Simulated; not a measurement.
# Zn3Sb2, a composed functional: a self-consistent calculation at fixed positions

Program: an electronic-structure code (development build), plane waves with its own PAW datasets. The cell is a known structure type with other elements put in, at an estimated volume, with no exact symmetry. It was generated, and needn't be a real material.

## Input

Lengths are in Å, energies in eV and positions fractional. Keys for the starting density, mixing and convergence are left out.

```yaml
crystal:
  lattice:
    - [4.57618545, -0.00077143, 0.0002668]
    - [-2.28876023, 3.96353828, 0.00045766]
    - [0.00042169, 0.00107921, 7.23475276]
  atoms:
    - { symbol: Zn, position: [0.3584, 0.705732, 0.639313] }
    - { symbol: Zn, position: [0.674737, 0.331917, 0.384994] }
    - { symbol: Sb, position: [0.298778, 0.662198, 0.223845] }
    - { symbol: Sb, position: [0.664942, 0.34961, 0.765433] }
    - { symbol: Zn, position: [0.994957, 0.012113, 0.016844] }
kpoints:
  mp_grid: { grid: [5, 5, 3], shift: [0.0, 0.0, 0.5] }
magnetization:
  spin_polarized: false
scf:
  occupations: { method: fermi_dirac }
  lower_state_search: "off"
hamiltonian:
  pseudopotentials: { kind: paw }
  xc: { exchange: r2scan, correlation: pbe }
basis:
  ecutwfc: 500
```

## Result

- Free energy: -22971.6663 eV per cell, -4594.3333 eV per atom (its zero depends on the PAW datasets)
- Energy extrapolated to zero smearing: -22971.6344 eV per cell
- Valence electrons: 66
- k-points at the start of the run: 38
- Spin: not polarised

Electrons near each atom are the smooth valence density's integral over a sphere (radii in Å: Zn 1.40, Sb 1.40). The spheres may overlap, only waves up to 11 Å⁻¹ are summed, and the values aren't ionic charges.

| Atom | Electrons |
|---|---|
| Zn 1 | 11.00 |
| Zn 2 | 11.00 |
| Sb 3 | 13.06 |
| Sb 4 | 13.10 |
| Zn 5 | 10.81 |

Long-wave Fourier components of the smooth valence density, as its integral over the cell times exp(-iG·r), in electrons:

| h k l | d, Å | Re | Im |
|---|---|---|---|
| 0 0 1 | 7.235 | -0.90 | 0.13 |
| 1 -1 0 | 3.964 | -12.7 | -0.88 |
| 0 1 0 | 3.963 | -9.84 | 0.58 |
| 1 0 0 | 3.962 | -9.61 | 0.37 |
| 0 0 2 | 3.617 | -11.2 | -3.23 |
| 0 1 1 | 3.476 | 16.9 | -0.32 |
| 1 -1 -1 | 3.476 | 8.63 | 1.42 |
| 1 -1 1 | 3.476 | 20.4 | 3.04 |
| 1 0 1 | 3.476 | 7.59 | -6.71 |
| 0 1 -1 | 3.475 | 8.04 | 0.84 |
| 1 0 -1 | 3.475 | 21.8 | 2.72 |
| 0 1 2 | 2.672 | 33.6 | -5.84 |
| 1 -1 -2 | 2.672 | -0.38 | 0.75 |
| 1 0 2 | 2.672 | -2.30 | 2.34 |

This state isn't known to be the ground state.
